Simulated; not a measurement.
# MnBr2, a composed functional: a self-consistent calculation at fixed positions

Program: an electronic-structure code (development build), plane waves with its own PAW datasets. The cell is a known structure type with other elements put in, then strained and with its atoms displaced. It was generated, and needn't be a real material.

## Input

Lengths are in Å, energies in eV and positions fractional. Keys for the starting density, mixing and convergence are left out.

```yaml
crystal:
  lattice:
    - [3.743007, 0.003173, 6.3e-05]
    - [-1.868755, 3.235635, 0.002897]
    - [-0.001733, -2.152803, 5.905771]
  atoms:
    - { symbol: Mn, position: [0.004571, 0.021982, 0.011107], spin: 4.5 }
    - { symbol: Br, position: [0.258847, 0.481485, 0.745372] }
    - { symbol: Br, position: [0.73889, 0.497976, 0.25631] }
kpoints:
  mp_grid: { grid: [3, 4, 2], shift: [0, 0, 0] }
magnetization:
  spin_polarized: true
scf:
  occupations: { method: cold, width: 0.0652 }
hamiltonian:
  pseudopotentials: { kind: paw }
  xc: { exchange: pbe, correlation: pbe, exx: { coeff: 0.364 } }
basis:
  ecutwfc: 420
```

## Result

The hybrid ran on the mesh above. Its free energy and density were then corrected to a 6×6×3 mesh, by adding the change that a PBE run showed between the two meshes.

- Free energy: -9473.8845 eV per cell, -3157.9615 eV per atom (its zero depends on the PAW datasets)
- Valence electrons: 29
- k-points at the start of the run: 14
- Spin: collinear
- Total spin moment of the cell: about 5.0 μB

Electrons near each atom are the smooth valence density's integral over a sphere (radii in Å: Mn 1.40, Br 1.40). The spheres may overlap, only waves up to 11 Å⁻¹ are summed, and the values aren't ionic charges. The spin moments are the program's own, from other spheres that don't overlap.

| Atom | Electrons | Spin moment, μB |
|---|---|---|
| Mn 1 | 13.91 | 4.52 |
| Br 2 | 6.19 | 0.07 |
| Br 3 | 6.22 | 0.07 |

Long-wave Fourier components of the smooth valence density, as its integral over the cell times exp(-iG·r), in electrons:

| h k l | d, Å | Re | Im |
|---|---|---|---|
| 0 0 1 | 5.908 | 12.8 | -0.89 |
| 1 0 0 | 3.190 | 10.2 | -0.31 |
| 1 -1 0 | 3.186 | 11.3 | 1.12 |
| 0 1 -1 | 3.183 | 10.5 | -0.74 |
| 1 0 -1 | 3.044 | 4.47 | 0.35 |
| 0 1 0 | 3.042 | 4.38 | -1.83 |
| 1 -1 1 | 3.041 | 4.50 | 0.79 |
| 0 0 2 | 2.954 | 4.56 | -1.37 |
| 1 0 1 | 2.618 | 13.7 | -0.93 |
| 1 -1 -1 | 2.615 | 13.5 | 1.48 |
| 0 1 -2 | 2.612 | 13.7 | 0.33 |
| 0 1 1 | 2.393 | 8.88 | -1.83 |
| 1 0 -2 | 2.392 | 9.17 | 0.99 |
| 1 -1 2 | 2.390 | 8.62 | -0.24 |

This state isn't known to be the ground state.
